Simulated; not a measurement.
# Pt3ZnHf2, r2SCAN: a self-consistent calculation at fixed positions

Program: an electronic-structure code (development build), plane waves with its own PAW datasets. The cell is a known structure type with other elements put in, at an estimated volume, with no exact symmetry. It was generated, and needn't be a real material.

## Input

Lengths are in Å, energies in eV and positions fractional. Keys for the starting density, mixing and convergence are left out.

```yaml
crystal:
  lattice:
    - [3.61958731, 0.0224835, -0.00876185]
    - [0.0224835, 3.63130834, -0.03091946]
    - [-0.01920346, -0.0677633, 8.05376254]
  atoms:
    - { symbol: Pt, position: [0.448016, 0.505782, 0.009489] }
    - { symbol: Zn, position: [0.983973, 0.946184, 0.98514] }
    - { symbol: Hf, position: [0.002599, 0.45362, 0.734161] }
    - { symbol: Hf, position: [0.557713, 0.00545, 0.267475] }
    - { symbol: Pt, position: [0.033675, 0.479779, 0.394261] }
    - { symbol: Pt, position: [0.499933, 0.027787, 0.61958] }
kpoints:
  mp_grid: { grid: [5, 5, 3], shift: [0.0, 0.5, 0.0] }
magnetization:
  spin_polarized: false
scf:
  occupations: { method: gaussian, width: 0.1119 }
  lower_state_search: "off"
hamiltonian:
  pseudopotentials: { kind: paw }
  xc: r2scan
basis:
  ecutwfc: 500
```

## Result

- Free energy: -72405.8950 eV per cell, -12067.6492 eV per atom (its zero depends on the PAW datasets)
- Energy extrapolated to zero smearing: -72405.8839 eV per cell
- Valence electrons: 118
- k-points at the start of the run: 38
- Spin: not polarised

Electrons near each atom are the smooth valence density's integral over a sphere (radii in Å: Pt 1.40, Zn 1.40, Hf 1.40). The spheres may overlap, only waves up to 11 Å⁻¹ are summed, and the values aren't ionic charges.

| Atom | Electrons |
|---|---|
| Pt 1 | 17.25 |
| Zn 2 | 11.78 |
| Hf 3 | 24.16 |
| Hf 4 | 24.02 |
| Pt 5 | 17.14 |
| Pt 6 | 17.19 |

Long-wave Fourier components of the smooth valence density, as its integral over the cell times exp(-iG·r), in electrons:

| h k l | d, Å | Re | Im |
|---|---|---|---|
| 0 0 1 | 8.053 | -2.53 | 1.20 |
| 0 0 2 | 4.026 | -12.8 | 0.26 |
| 0 1 0 | 3.631 | -3.23 | -6.55 |
| 1 0 0 | 3.619 | -1.80 | 0.77 |
| 0 1 -1 | 3.331 | -7.96 | 25.9 |
| 1 0 -1 | 3.307 | -7.79 | -23.3 |
| 1 0 1 | 3.296 | 2.13 | 20.0 |
| 0 1 1 | 3.289 | 1.89 | -12.3 |
| 0 1 -2 | 2.719 | -2.87 | 17.6 |
| 1 0 -2 | 2.698 | -1.06 | -23.3 |
| 1 0 2 | 2.686 | -0.75 | 6.97 |
| 0 0 3 | 2.684 | 37.4 | -1.08 |
| 0 1 2 | 2.674 | -6.28 | -2.16 |
| 1 1 0 | 2.579 | -31.8 | 10.1 |

This state isn't known to be the ground state.
